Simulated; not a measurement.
# Yb2P2N6H6, PBE: a self-consistent calculation at fixed positions

Program: an electronic-structure code (development build), plane waves with its own PAW datasets. The cell is disordered. It was generated, and needn't be a real material.

## Input

Lengths are in Å, energies in eV and positions fractional. Keys for the starting density, mixing and convergence are left out.

```yaml
crystal:
  lattice:
    - [5.414034, 1.439172, 0.999909]
    - [-0.278464, 6.360112, -0.107532]
    - [-0.395973, -0.870043, 5.474007]
  atoms:
    - { symbol: Yb, position: [0.402815, 0.145198, 0.904998] }
    - { symbol: Yb, position: [0.778121, 0.507536, 0.703541] }
    - { symbol: P, position: [0.165781, 0.098794, 0.411869] }
    - { symbol: P, position: [0.944492, 0.975675, 0.048622] }
    - { symbol: "N", position: [0.167172, 0.490613, 0.340891] }
    - { symbol: "N", position: [0.933019, 0.346406, 0.153983] }
    - { symbol: "N", position: [0.007266, 0.850789, 0.61581] }
    - { symbol: "N", position: [0.451796, 0.581481, 0.184908] }
    - { symbol: "N", position: [0.769098, 0.67584, 0.217001] }
    - { symbol: "N", position: [0.411927, 0.793462, 0.506264] }
    - { symbol: H, position: [0.190239, 0.609398, 0.744062] }
    - { symbol: H, position: [0.250036, 0.676081, 0.98806] }
    - { symbol: H, position: [0.635726, 0.338823, 0.220434] }
    - { symbol: H, position: [0.454615, 0.41881, 0.42549] }
    - { symbol: H, position: [0.994697, 0.119875, 0.742549] }
    - { symbol: H, position: [0.633383, 0.015948, 0.255471] }
kpoints:
  mp_grid: { grid: [3, 3, 4], shift: [0.0, 0.5, 0.5] }
magnetization:
  spin_polarized: false
scf:
  occupations: { method: fermi_dirac, width: 0.0934 }
  lower_state_search: "off"
hamiltonian:
  pseudopotentials: { kind: paw }
  xc: pbe
total_charge: -1
basis:
  ecutwfc: 420
```

## Result

- Free energy: -31469.9492 eV per cell, -1966.8718 eV per atom (its zero depends on the PAW datasets)
- Energy extrapolated to zero smearing: -31469.8005 eV per cell
- Valence electrons: 95
- k-points at the start of the run: 18
- Spin: not polarised

Electrons near each atom are the smooth valence density's integral over a sphere (radii in Å: Yb 1.40, P 1.39, N 1.02, H 0.66). The spheres may overlap, only waves up to 11 Å⁻¹ are summed, and the values aren't ionic charges.

| Atom | Electrons |
|---|---|
| Yb 1 | 21.96 |
| Yb 2 | 21.91 |
| P 3 | 4.23 |
| P 4 | 4.21 |
| N 5 | 4.34 |
| N 6 | 4.44 |
| N 7 | 4.35 |
| N 8 | 4.37 |
| N 9 | 4.30 |
| N 10 | 4.34 |
| H 11 | 0.51 |
| H 12 | 0.50 |
| H 13 | 0.51 |
| H 14 | 0.52 |
| H 15 | 0.56 |
| H 16 | 0.52 |

Long-wave Fourier components of the smooth valence density, as its integral over the cell times exp(-iG·r), in electrons:

| h k l | d, Å | Re | Im |
|---|---|---|---|
| 0 1 0 | 6.117 | -11.3 | -7.68 |
| 1 0 0 | 5.535 | -5.63 | 4.57 |
| 0 0 1 | 5.446 | 6.71 | 15.6 |
| 1 1 0 | 4.653 | -17.7 | -16.8 |
| 0 1 -1 | 4.511 | 6.46 | -14.7 |
| 1 0 1 | 4.103 | -21.5 | -10.3 |
| 0 1 1 | 3.733 | 17.5 | -18.0 |
| 1 -1 0 | 3.713 | 0.75 | -30.6 |
| 1 0 -1 | 3.693 | -2.55 | -3.03 |
| 1 1 -1 | 3.638 | -21.5 | 19.2 |
| 1 1 1 | 3.445 | -2.33 | -0.29 |
| 1 -1 1 | 3.371 | 32.3 | -12.4 |
| 0 2 0 | 3.058 | 13.0 | -16.7 |
| 1 2 0 | 2.972 | -0.95 | 32.4 |

This state isn't known to be the ground state.
